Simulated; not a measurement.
# N6FeC6Au3, r2SCAN: a self-consistent calculation at fixed positions

Program: an electronic-structure code (development build), plane waves with its own PAW datasets. The cell is a known structure type with other elements put in, at an estimated volume. It was generated, and needn't be a real material.

## Input

Lengths are in Å, energies in eV and positions fractional. Keys for the starting density, mixing and convergence are left out.

```yaml
crystal:
  lattice:
    - [6.631875, 0.0, 0.0]
    - [-3.315937, 5.743376, 0.0]
    - [0.0, 0.0, 7.424082]
  atoms:
    - { symbol: "N", position: [0.34271, 0.0, 0.26911] }
    - { symbol: "N", position: [0.0, 0.34271, 0.26911] }
    - { symbol: "N", position: [0.65729, 0.65729, 0.26911] }
    - { symbol: "N", position: [0.0, 0.65729, 0.73089] }
    - { symbol: "N", position: [0.65729, 0.0, 0.73089] }
    - { symbol: "N", position: [0.34271, 0.34271, 0.73089] }
    - { symbol: Fe, position: [0.0, 0.0, 0.0] }
    - { symbol: C, position: [0.22468, 0.0, 0.15765] }
    - { symbol: C, position: [0.0, 0.22468, 0.15765] }
    - { symbol: C, position: [0.77532, 0.77532, 0.15765] }
    - { symbol: C, position: [0.0, 0.77532, 0.84235] }
    - { symbol: C, position: [0.77532, 0.0, 0.84235] }
    - { symbol: C, position: [0.22468, 0.22468, 0.84235] }
    - { symbol: Au, position: [0.5, 0.0, 0.5] }
    - { symbol: Au, position: [0.0, 0.5, 0.5] }
    - { symbol: Au, position: [0.5, 0.5, 0.5] }
kpoints:
  mp_grid: { grid: [3, 3, 3], shift: [0.0, 0.0, 0.5] }
magnetization:
  spin_polarized: false
scf:
  occupations: { method: cold, width: 0.1794 }
  lower_state_search: "off"
hamiltonian:
  pseudopotentials: { kind: paw }
  xc: r2scan
basis:
  ecutwfc: 500
```

## Result

- Free energy: -47787.7276 eV per cell, -2986.7330 eV per atom (its zero depends on the PAW datasets)
- Energy extrapolated to zero smearing: -47787.7395 eV per cell
- Valence electrons: 127
- k-points at the start of the run: 7
- Spin: not polarised

Electrons near each atom are the smooth valence density's integral over a sphere (radii in Å: N 1.02, Fe 1.40, C 1.06, Au 1.40). The spheres may overlap, only waves up to 11 Å⁻¹ are summed, and the values aren't ionic charges.

| Atom | Electrons |
|---|---|
| N 1 | 5.47 |
| N 2 | 5.47 |
| N 3 | 5.47 |
| N 4 | 5.47 |
| N 5 | 5.47 |
| N 6 | 5.47 |
| Fe 7 | 17.46 |
| C 8 | 4.73 |
| C 9 | 4.73 |
| C 10 | 4.73 |
| C 11 | 4.73 |
| C 12 | 4.73 |
| C 13 | 4.73 |
| Au 14 | 17.91 |
| Au 15 | 17.91 |
| Au 16 | 17.91 |

Long-wave Fourier components of the smooth valence density, as its integral over the cell times exp(-iG·r), in electrons:

| h k l | d, Å | Re | Im |
|---|---|---|---|
| 0 0 1 | 7.424 | -28.5 | 0.00 |
| 0 1 0 | 5.743 | 6.01 | 0.00 |
| 1 0 0 | 5.743 | 6.01 | 0.00 |
| 1 -1 0 | 5.743 | 6.01 | 0.00 |
| 0 1 1 | 4.543 | 33.2 | 0.00 |
| 0 1 -1 | 4.543 | 33.2 | 0.00 |
| 1 0 1 | 4.543 | 33.2 | 0.00 |
| 1 0 -1 | 4.543 | 33.2 | 0.00 |
| 1 -1 1 | 4.543 | 33.2 | 0.00 |
| 1 -1 -1 | 4.543 | 33.2 | 0.00 |
| 0 0 2 | 3.712 | 24.8 | 0.00 |
| 1 1 0 | 3.316 | -14.3 | 0.00 |
| 1 -2 0 | 3.316 | -14.3 | 0.00 |
| 2 -1 0 | 3.316 | -14.3 | 0.00 |

This state isn't known to be the ground state.
